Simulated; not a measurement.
# Ca4Cd2Cl4, r2SCAN: a self-consistent calculation at fixed positions

Program: an electronic-structure code (development build), plane waves with its own PAW datasets. The cell is a known structure type with other elements put in, at an estimated volume. It was generated, and needn't be a real material.

## Input

Lengths are in Å, energies in eV and positions fractional. Keys for the starting density, mixing and convergence are left out.

```yaml
crystal:
  lattice:
    - [4.372574, 0.0, 0.0]
    - [2.186287, -8.378011, 0.0]
    - [0.0, 0.0, -7.34261]
  atoms:
    - { symbol: Ca, position: [0.2991, 0.4018, 0.42792] }
    - { symbol: Ca, position: [0.7009, 0.5982, 0.92792] }
    - { symbol: Ca, position: [0.46511, 0.06978, 0.76894] }
    - { symbol: Ca, position: [0.53489, 0.93022, 0.26894] }
    - { symbol: Cd, position: [0.09901, 0.80198, 0.60833] }
    - { symbol: Cd, position: [0.90099, 0.19802, 0.10833] }
    - { symbol: Cl, position: [0.06242, 0.87516, 0.97878] }
    - { symbol: Cl, position: [0.93758, 0.12484, 0.47878] }
    - { symbol: Cl, position: [0.32034, 0.35932, 0.0047] }
    - { symbol: Cl, position: [0.67966, 0.64068, 0.5047] }
kpoints:
  mp_grid: { grid: [4, 2, 3], shift: [0.5, 0.5, 0.0] }
magnetization:
  spin_polarized: false
scf:
  occupations: { method: fermi_dirac }
  lower_state_search: "off"
hamiltonian:
  pseudopotentials: { kind: paw }
  xc: r2scan
total_charge: 2
basis:
  ecutwfc: 500
```

## Result

- Free energy: -28182.3668 eV per cell, -2818.2367 eV per atom (its zero depends on the PAW datasets)
- Energy extrapolated to zero smearing: -28182.2386 eV per cell
- Valence electrons: 106
- k-points at the start of the run: 8
- Spin: not polarised

Electrons near each atom are the smooth valence density's integral over a sphere (radii in Å: Ca 1.40, Cd 1.40, Cl 1.28). The spheres may overlap, only waves up to 11 Å⁻¹ are summed, and the values aren't ionic charges.

| Atom | Electrons |
|---|---|
| Ca 1 | 8.21 |
| Ca 2 | 8.21 |
| Ca 3 | 8.27 |
| Ca 4 | 8.27 |
| Cd 5 | 18.76 |
| Cd 6 | 18.76 |
| Cl 7 | 6.19 |
| Cl 8 | 6.19 |
| Cl 9 | 6.21 |
| Cl 10 | 6.21 |

Long-wave Fourier components of the smooth valence density, as its integral over the cell times exp(-iG·r), in electrons:

| h k l | d, Å | Re | Im |
|---|---|---|---|
| 0 1 0 | 8.378 | 14.7 | 0.00 |
| 0 1 1 | 5.522 | -19.6 | -19.3 |
| 0 1 -1 | 5.522 | 19.6 | -19.3 |
| 1 0 0 | 4.231 | 13.4 | 0.00 |
| 1 1 0 | 4.231 | 13.4 | 0.00 |
| 0 2 0 | 4.189 | -13.9 | 0.00 |
| 0 0 2 | 3.671 | 19.1 | -14.8 |
| 1 0 1 | 3.666 | 8.79 | 12.9 |
| 1 0 -1 | 3.666 | -8.79 | 12.9 |
| 1 1 1 | 3.666 | -8.78 | -12.9 |
| 1 1 -1 | 3.666 | 8.78 | -12.9 |
| 0 2 1 | 3.639 | 2.50 | -8.96 |
| 0 2 -1 | 3.639 | -2.50 | -8.96 |
| 1 2 0 | 3.443 | 2.75 | 0.00 |

This state isn't known to be the ground state.
